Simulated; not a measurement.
# Be2K2F8PbSe, BLYP: a self-consistent calculation at fixed positions

Program: an electronic-structure code (development build), plane waves with its own PAW datasets. The cell is a crystal's, with a point defect. It was generated, and needn't be a real material.

## Input

Lengths are in Å, energies in eV and positions fractional. Keys for the starting density, mixing and convergence are left out.

```yaml
crystal:
  lattice:
    - [5.419803, 0.076024, 0.010203]
    - [-2.644063, 4.893958, -0.012724]
    - [-2.675174, 1.594949, 7.097608]
  atoms:
    - { symbol: Be, position: [0.380202, 0.606917, 0.213413] }
    - { symbol: Be, position: [0.594279, 0.413199, 0.793181] }
    - { symbol: K, position: [0.205644, 0.798949, 0.621578] }
    - { symbol: K, position: [0.81533, 0.261884, 0.358724] }
    - { symbol: F, position: [0.339882, 0.710486, 0.977147] }
    - { symbol: F, position: [0.709656, 0.348153, 0.017993] }
    - { symbol: Pb, position: [0.003432, 0.026633, 0.988905] }
    - { symbol: F, position: [0.2777, 0.715621, 0.294768] }
    - { symbol: F, position: [0.232681, 0.220918, 0.299373] }
    - { symbol: F, position: [0.737396, 0.700959, 0.29202] }
    - { symbol: F, position: [0.73572, 0.257789, 0.710076] }
    - { symbol: F, position: [0.251505, 0.273698, 0.707811] }
    - { symbol: F, position: [0.732219, 0.741466, 0.704769] }
    - { symbol: Se, position: [0.491461, 0.028765, 0.974108] }
kpoints:
  mp_grid: { grid: [4, 4, 3], shift: [0.5, 0.0, 0.5] }
magnetization:
  spin_polarized: false
scf:
  occupations: { method: fermi_dirac }
  lower_state_search: "off"
hamiltonian:
  pseudopotentials: { kind: paw }
  xc: blyp
basis:
  ecutwfc: 420
```

## Result

- Free energy: -27178.8055 eV per cell, -1941.3432 eV per atom (its zero depends on the PAW datasets)
- Energy extrapolated to zero smearing: -27178.7836 eV per cell
- Valence electrons: 108
- k-points at the start of the run: 24
- Spin: not polarised

Electrons near each atom are the smooth valence density's integral over a sphere (radii in Å: Be 1.31, K 1.40, F 0.96, Pb 1.40, Se 1.40). The spheres may overlap, only waves up to 11 Å⁻¹ are summed, and the values aren't ionic charges.

| Atom | Electrons |
|---|---|
| Be 1 | 4.97 |
| Be 2 | 4.52 |
| K 3 | 7.86 |
| K 4 | 7.89 |
| F 5 | 7.05 |
| F 6 | 6.94 |
| Pb 7 | 11.94 |
| F 8 | 6.83 |
| F 9 | 6.69 |
| F 10 | 6.73 |
| F 11 | 6.74 |
| F 12 | 6.76 |
| F 13 | 6.73 |
| Se 14 | 17.72 |

Long-wave Fourier components of the smooth valence density, as its integral over the cell times exp(-iG·r), in electrons:

| h k l | d, Å | Re | Im |
|---|---|---|---|
| 0 0 1 | 7.105 | 18.8 | 2.80 |
| 0 1 0 | 4.807 | 14.7 | -3.78 |
| 1 0 0 | 4.689 | -7.37 | -0.39 |
| 1 -1 -1 | 4.580 | -12.1 | -0.29 |
| 0 1 1 | 4.470 | 20.0 | 1.72 |
| 1 0 -1 | 4.377 | -8.14 | 4.00 |
| 1 -1 0 | 4.304 | -9.30 | -2.40 |
| 0 1 -1 | 3.625 | 12.6 | -7.75 |
| 1 0 1 | 3.571 | -12.6 | -1.78 |
| 0 0 2 | 3.553 | -1.38 | 5.81 |
| 1 -1 -2 | 3.514 | -13.5 | 0.14 |
| 0 1 2 | 3.220 | 21.9 | 1.60 |
| 1 0 -2 | 3.186 | -3.80 | 0.74 |
| 1 -1 1 | 3.164 | -3.58 | -1.64 |

This state isn't known to be the ground state.
